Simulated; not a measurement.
# SmRe, PBE: a self-consistent calculation at fixed positions

Program: an electronic-structure code (development build), plane waves with its own PAW datasets. The cell is a known structure type with other elements put in, then strained and with its atoms displaced. It was generated, and needn't be a real material.

## Input

Lengths are in Å, energies in eV and positions fractional. Keys for the starting density, mixing and convergence are left out.

```yaml
crystal:
  lattice:
    - [0.038695, 2.944995, 3.036083]
    - [3.081855, 0.09209, 2.982689]
    - [3.133259, 2.943005, 0.040685]
  atoms:
    - { symbol: Sm, position: [0.039335, 0.024378, 0.995799] }
    - { symbol: Re, position: [0.499055, 0.476842, 0.49851] }
kpoints:
  mp_grid: { grid: [5, 5, 5], shift: [0.0, 0.5, 0.5] }
magnetization:
  spin_polarized: false
scf:
  occupations: { method: fermi_dirac }
  lower_state_search: "off"
hamiltonian:
  pseudopotentials: { kind: paw }
  xc: pbe
basis:
  ecutwfc: 420
```

## Result

- Free energy: -19105.7672 eV per cell, -9552.8836 eV per atom (its zero depends on the PAW datasets)
- Energy extrapolated to zero smearing: -19105.4774 eV per cell
- Valence electrons: 31
- k-points at the start of the run: 63
- Spin: not polarised

Electrons near each atom are the smooth valence density's integral over a sphere (radii in Å: Sm 1.40, Re 1.40). The spheres may overlap, only waves up to 11 Å⁻¹ are summed, and the values aren't ionic charges.

| Atom | Electrons |
|---|---|
| Sm 1 | 13.86 |
| Re 2 | 13.46 |

Long-wave Fourier components of the smooth valence density, as its integral over the cell times exp(-iG·r), in electrons:

| h k l | d, Å | Re | Im |
|---|---|---|---|
| 1 1 1 | 3.519 | -0.19 | -5.23 |
| 1 0 0 | 3.458 | 0.07 | -2.50 |
| 0 0 1 | 3.451 | 0.37 | 0.17 |
| 0 1 0 | 3.374 | 0.37 | -2.83 |
| 0 1 1 | 3.087 | 17.2 | 0.19 |
| 1 1 0 | 2.988 | 16.0 | -2.10 |
| 1 0 1 | 2.896 | 16.0 | -1.68 |
| 1 0 -1 | 2.152 | 10.7 | -1.57 |
| 1 1 2 | 2.145 | 10.4 | -1.06 |
| 1 2 1 | 2.142 | 9.84 | -1.30 |
| 2 1 1 | 2.114 | 9.44 | -2.39 |
| 1 -1 0 | 2.081 | 10.3 | -1.20 |
| 0 1 -1 | 2.047 | 9.88 | -0.30 |
| 1 2 2 | 1.864 | 0.06 | -3.41 |

This state isn't known to be the ground state.
